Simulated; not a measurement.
# F12Zn2Sn2, PBE: a self-consistent calculation at fixed positions

Program: an electronic-structure code (development build), plane waves with its own PAW datasets. The cell is a slab in vacuum. It was generated, and needn't be a real material.

## Input

Lengths are in Å, energies in eV and positions fractional. Keys for the starting density, mixing and convergence are left out.

```yaml
crystal:
  lattice:
    - [5.108117, 0.0, 0.0]
    - [2.56387, 4.851577, 0.0]
    - [0.0, 0.0, 24.32263582]
  atoms:
    - { symbol: F, position: [0.672687, 0.081346, 0.45371971] }
    - { symbol: F, position: [0.363979, 0.791862, 0.6284651] }
    - { symbol: F, position: [0.087049, 0.142104, 0.39115283] }
    - { symbol: F, position: [0.687795, 0.907701, 0.55381107] }
    - { symbol: F, position: [0.53175, 0.227183, 0.34767579] }
    - { symbol: F, position: [0.147469, 0.926614, 0.52438907] }
    - { symbol: F, position: [0.694803, 0.51419, 0.48127688] }
    - { symbol: F, position: [0.3088, 0.262012, 0.65232421] }
    - { symbol: F, position: [0.683825, 0.690222, 0.37884978] }
    - { symbol: F, position: [0.352914, 0.398988, 0.55477771] }
    - { symbol: F, position: [0.244009, 0.617102, 0.41475918] }
    - { symbol: F, position: [0.832534, 0.389268, 0.59514118] }
    - { symbol: Zn, position: [0.22532, 0.300553, 0.47164131] }
    - { symbol: Zn, position: [0.872366, 0.048208, 0.64711939] }
    - { symbol: Sn, position: [0.86973, 0.933811, 0.38105914] }
    - { symbol: Sn, position: [0.547567, 0.620039, 0.55341313] }
kpoints:
  mp_grid: { grid: [4, 4, 1], shift: [0.0, 0.5, 0.0] }
magnetization:
  spin_polarized: false
scf:
  occupations: { method: fermi_dirac }
hamiltonian:
  pseudopotentials: { kind: paw }
  xc: pbe
basis:
  ecutwfc: 420
efield:
  axis: 3
  dipole_correction: true
```

## Result

- Free energy: -28383.1569 eV per cell, -1773.9473 eV per atom (its zero depends on the PAW datasets)
- Energy extrapolated to zero smearing: -28383.1537 eV per cell
- Valence electrons: 136
- k-points at the start of the run: 8
- Spin: not polarised

Electrons near each atom are the smooth valence density's integral over a sphere (radii in Å: F 0.96, Zn 1.40, Sn 1.40). The spheres may overlap, only waves up to 11 Å⁻¹ are summed, and the values aren't ionic charges.

| Atom | Electrons |
|---|---|
| F 1 | 6.72 |
| F 2 | 6.67 |
| F 3 | 6.69 |
| F 4 | 6.69 |
| F 5 | 6.70 |
| F 6 | 6.67 |
| F 7 | 6.73 |
| F 8 | 6.52 |
| F 9 | 6.66 |
| F 10 | 6.74 |
| F 11 | 6.65 |
| F 12 | 6.85 |
| Zn 13 | 10.63 |
| Zn 14 | 10.44 |
| Sn 15 | 12.72 |
| Sn 16 | 13.49 |

Long-wave Fourier components of the smooth valence density, as the integral over the cell of the density times exp(-iG·r), in electrons:

| h k l | d, Å | Re | Im |
|---|---|---|---|
| 0 0 1 | 24.323 | -111 | 1.64 |
| 0 0 2 | 12.161 | 51.6 | -1.14 |
| 0 0 3 | 8.107 | 5.56 | -0.58 |
| 0 0 4 | 6.081 | -31.3 | 0.06 |
| 0 0 5 | 4.864 | 22.2 | 5.01 |
| 0 1 0 | 4.852 | 7.52 | -6.33 |
| 0 1 1 | 4.758 | -1.01 | 1.10 |
| 0 1 -1 | 4.758 | -3.10 | 5.37 |
| 1 1 0 | 4.524 | 9.19 | 5.81 |
| 1 0 0 | 4.516 | -8.98 | 7.25 |
| 0 1 2 | 4.506 | -9.37 | 7.87 |
| 0 1 -2 | 4.506 | -10.2 | -2.94 |
| 1 1 1 | 4.447 | 3.25 | 3.42 |
| 1 1 -1 | 4.447 | -16.3 | -7.35 |

This state isn't known to be the ground state.
